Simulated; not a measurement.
# Sc4Au3, r2SCAN: a self-consistent calculation at fixed positions

Program: an electronic-structure code (development build), plane waves with its own PAW datasets. The cell is a crystal's, with a point defect. It was generated, and needn't be a real material.

## Input

Lengths are in Å, energies in eV and positions fractional. Keys for the starting density, mixing and convergence are left out.

```yaml
crystal:
  lattice:
    - [6.831114, 3.509102, 0.163253]
    - [0.081901, 6.854402, 0.012669]
    - [0.078459, 0.006334, 3.449425]
  atoms:
    - { symbol: Sc, position: [0.237966, 0.124837, 0.53492] }
    - { symbol: Sc, position: [0.248173, 0.639117, 0.509083] }
    - { symbol: Sc, position: [0.765157, 0.356757, 0.510572] }
    - { symbol: Sc, position: [0.754125, 0.869731, 0.516981] }
    - { symbol: Au, position: [0.00373, 0.003876, 0.004608] }
    - { symbol: Au, position: [0.998128, 0.504656, 0.998123] }
    - { symbol: Au, position: [0.501578, 0.250363, 0.005814] }
kpoints:
  mp_grid: { grid: [3, 3, 5], shift: [0.5, 0.5, 0.0] }
magnetization:
  spin_polarized: false
scf:
  occupations: { method: fermi_dirac, width: 0.0347 }
  lower_state_search: "off"
hamiltonian:
  pseudopotentials: { kind: paw }
  xc: r2scan
basis:
  ecutwfc: 500
```

## Result

- Free energy: -48057.0438 eV per cell, -6865.2920 eV per atom (its zero depends on the PAW datasets)
- Energy extrapolated to zero smearing: -48057.0312 eV per cell
- Valence electrons: 101
- k-points at the start of the run: 23
- Spin: not polarised

Electrons near each atom are the smooth valence density's integral over a sphere (radii in Å: Sc 1.40, Au 1.40). The spheres may overlap, only waves up to 11 Å⁻¹ are summed, and the values aren't ionic charges.

| Atom | Electrons |
|---|---|
| Sc 1 | 9.37 |
| Sc 2 | 9.35 |
| Sc 3 | 9.38 |
| Sc 4 | 9.35 |
| Au 5 | 18.01 |
| Au 6 | 17.95 |
| Au 7 | 17.89 |

Long-wave Fourier components of the smooth valence density, as its integral over the cell times exp(-iG·r), in electrons:

| h k l | d, Å | Re | Im |
|---|---|---|---|
| 1 0 0 | 6.783 | 19.1 | -0.05 |
| 1 1 0 | 6.176 | 1.28 | 15.4 |
| 0 1 0 | 6.059 | 1.14 | -16.7 |
| 2 1 0 | 3.817 | -1.17 | -16.4 |
| 1 -1 0 | 3.734 | -0.90 | -13.7 |
| 0 0 1 | 3.447 | 11.9 | 2.43 |
| 1 2 0 | 3.426 | 11.7 | -2.36 |
| 2 0 0 | 3.392 | 11.7 | -0.10 |
| 1 0 1 | 3.131 | 11.3 | 0.32 |
| 2 2 0 | 3.088 | 12.3 | -1.43 |
| 1 1 1 | 3.040 | 0.30 | 10.6 |
| 0 2 0 | 3.029 | 8.82 | -1.32 |
| 0 1 -1 | 3.019 | -0.83 | -12.1 |
| 1 0 -1 | 3.018 | 9.63 | -0.54 |

This state isn't known to be the ground state.
